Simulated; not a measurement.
# HHo2O6Co, PBE: a self-consistent calculation at fixed positions

Program: an electronic-structure code (development build), plane waves with its own PAW datasets. The cell is a known structure type with other elements put in, then strained and with its atoms displaced. It was generated, and needn't be a real material.

## Input

Lengths are in Å, energies in eV and positions fractional. Keys for the starting density, mixing and convergence are left out.

```yaml
crystal:
  lattice:
    - [-0.039276, 3.867093, 3.749598]
    - [3.71826, 0.014703, 3.695618]
    - [3.841281, 3.936134, -0.108317]
  atoms:
    - { symbol: H, position: [0.012221, 0.999316, 0.98485] }
    - { symbol: Ho, position: [0.239412, 0.25781, 0.255214] }
    - { symbol: Ho, position: [0.755762, 0.749375, 0.748798] }
    - { symbol: O, position: [0.752272, 0.252757, 0.247189] }
    - { symbol: O, position: [0.253865, 0.74812, 0.242477] }
    - { symbol: O, position: [0.251602, 0.750409, 0.741228] }
    - { symbol: O, position: [0.740752, 0.250232, 0.749509] }
    - { symbol: O, position: [0.242473, 0.264697, 0.738845] }
    - { symbol: O, position: [0.749028, 0.753207, 0.24586] }
    - { symbol: Co, position: [0.497829, 0.497624, 0.501915] }
kpoints:
  mp_grid: { grid: [4, 4, 4], shift: [0.0, 0.5, 0.5] }
magnetization:
  spin_polarized: false
scf:
  occupations: { method: fermi_dirac }
  lower_state_search: "off"
hamiltonian:
  pseudopotentials: { kind: paw }
  xc: pbe
basis:
  ecutwfc: 420
```

## Result

- Free energy: -31180.1436 eV per cell, -3118.0144 eV per atom (its zero depends on the PAW datasets)
- Energy extrapolated to zero smearing: -31179.4357 eV per cell
- Valence electrons: 96
- k-points at the start of the run: 32
- Spin: not polarised

Electrons near each atom are the smooth valence density's integral over a sphere (radii in Å: H 0.66, Ho 1.40, O 0.95, Co 1.39). The spheres may overlap, only waves up to 11 Å⁻¹ are summed, and the values aren't ionic charges.

| Atom | Electrons |
|---|---|
| H 1 | 0.30 |
| Ho 2 | 18.64 |
| Ho 3 | 18.64 |
| O 4 | 5.52 |
| O 5 | 5.52 |
| O 6 | 5.54 |
| O 7 | 5.54 |
| O 8 | 5.55 |
| O 9 | 5.52 |
| Co 10 | 17.99 |

Long-wave Fourier components of the smooth valence density, as its integral over the cell times exp(-iG·r), in electrons:

| h k l | d, Å | Re | Im |
|---|---|---|---|
| 0 0 1 | 4.530 | -14.7 | 0.22 |
| 1 0 0 | 4.424 | -12.2 | -0.22 |
| 1 1 1 | 4.359 | -14.2 | -0.23 |
| 0 1 0 | 4.338 | -15.0 | -0.16 |
| 1 0 1 | 3.893 | -6.75 | 0.54 |
| 0 1 1 | 3.796 | -6.51 | 1.15 |
| 1 1 0 | 3.774 | -6.52 | 0.87 |
| 1 1 2 | 2.747 | 29.2 | -1.22 |
| 1 0 -1 | 2.735 | 29.0 | 1.46 |
| 0 1 -1 | 2.728 | 29.1 | 0.69 |
| 2 1 1 | 2.692 | 28.7 | -0.69 |
| 1 -1 0 | 2.689 | 28.6 | 1.49 |
| 1 2 1 | 2.621 | 28.2 | 0.03 |
| 1 0 2 | 2.368 | -11.6 | 0.08 |

This state isn't known to be the ground state.
